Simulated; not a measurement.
# Ca2O10RbTa3, PBEsol: a self-consistent calculation at fixed positions

Program: an electronic-structure code (development build), plane waves with its own PAW datasets. The cell is disordered. It was generated, and needn't be a real material.

## Input

Lengths are in Å, energies in eV and positions fractional. Keys for the starting density, mixing and convergence are left out.

```yaml
crystal:
  lattice:
    - [7.172853, 0.518353, -0.020585]
    - [0.557005, 5.749321, -0.298658]
    - [-0.086458, -0.521716, 5.696187]
  atoms:
    - { symbol: Ca, position: [0.125711, 0.8711, 0.906796] }
    - { symbol: Ca, position: [0.403794, 0.397503, 0.867085] }
    - { symbol: O, position: [0.952732, 0.265999, 0.014623] }
    - { symbol: O, position: [0.82061, 0.748493, 0.811432] }
    - { symbol: O, position: [0.657041, 0.491952, 0.649705] }
    - { symbol: O, position: [0.883296, 0.413667, 0.752039] }
    - { symbol: O, position: [0.641775, 0.021658, 0.051296] }
    - { symbol: O, position: [0.0355, 0.53245, 0.03958] }
    - { symbol: O, position: [0.313323, 0.709271, 0.3759] }
    - { symbol: O, position: [0.106989, 0.258938, 0.787941] }
    - { symbol: O, position: [0.849866, 0.213227, 0.267259] }
    - { symbol: O, position: [0.584602, 0.344518, 0.369248] }
    - { symbol: Rb, position: [0.220236, 0.275863, 0.348677] }
    - { symbol: Ta, position: [0.98387, 0.850126, 0.405724] }
    - { symbol: Ta, position: [0.712097, 0.59045, 0.138328] }
    - { symbol: Ta, position: [0.552173, 0.890886, 0.587609] }
kpoints:
  mp_grid: { grid: [3, 3, 3], shift: [0.5, 0.5, 0.0] }
magnetization:
  spin_polarized: false
scf:
  occupations: { method: fermi_dirac }
  lower_state_search: "off"
hamiltonian:
  pseudopotentials: { kind: paw }
  xc: pbesol
basis:
  ecutwfc: 420
```

## Result

- Free energy: -41802.8546 eV per cell, -2612.6784 eV per atom (its zero depends on the PAW datasets)
- Energy extrapolated to zero smearing: -41802.6544 eV per cell
- Valence electrons: 128
- k-points at the start of the run: 14
- Spin: not polarised

Electrons near each atom are the smooth valence density's integral over a sphere (radii in Å: Ca 1.40, O 0.95, Rb 1.40, Ta 1.40). The spheres may overlap, only waves up to 11 Å⁻¹ are summed, and the values aren't ionic charges.

| Atom | Electrons |
|---|---|
| Ca 1 | 8.60 |
| Ca 2 | 8.54 |
| O 3 | 5.53 |
| O 4 | 5.43 |
| O 5 | 5.43 |
| O 6 | 5.40 |
| O 7 | 5.31 |
| O 8 | 5.53 |
| O 9 | 5.45 |
| O 10 | 5.54 |
| O 11 | 5.41 |
| O 12 | 5.38 |
| Rb 13 | 7.59 |
| Ta 14 | 10.81 |
| Ta 15 | 10.80 |
| Ta 16 | 10.74 |

Long-wave Fourier components of the smooth valence density, as its integral over the cell times exp(-iG·r), in electrons:

| h k l | d, Å | Re | Im |
|---|---|---|---|
| 1 0 0 | 7.090 | 9.88 | 14.3 |
| 0 0 1 | 5.662 | 5.32 | -0.23 |
| 0 1 0 | 5.645 | -10.8 | 1.93 |
| 1 1 0 | 4.824 | -2.04 | -6.75 |
| 1 0 -1 | 4.425 | 9.85 | 4.58 |
| 1 0 1 | 4.423 | 15.0 | 0.85 |
| 0 1 -1 | 4.314 | -7.45 | -5.34 |
| 1 -1 0 | 4.097 | 7.09 | -3.56 |
| 1 1 -1 | 3.913 | -10.6 | 9.42 |
| 0 1 1 | 3.741 | -9.08 | -8.09 |
| 2 0 0 | 3.545 | 5.68 | -9.89 |
| 1 -1 1 | 3.493 | -1.51 | 3.92 |
| 1 1 1 | 3.470 | -0.76 | -10.8 |
| 2 1 0 | 3.255 | 11.1 | -9.69 |

This state isn't known to be the ground state.
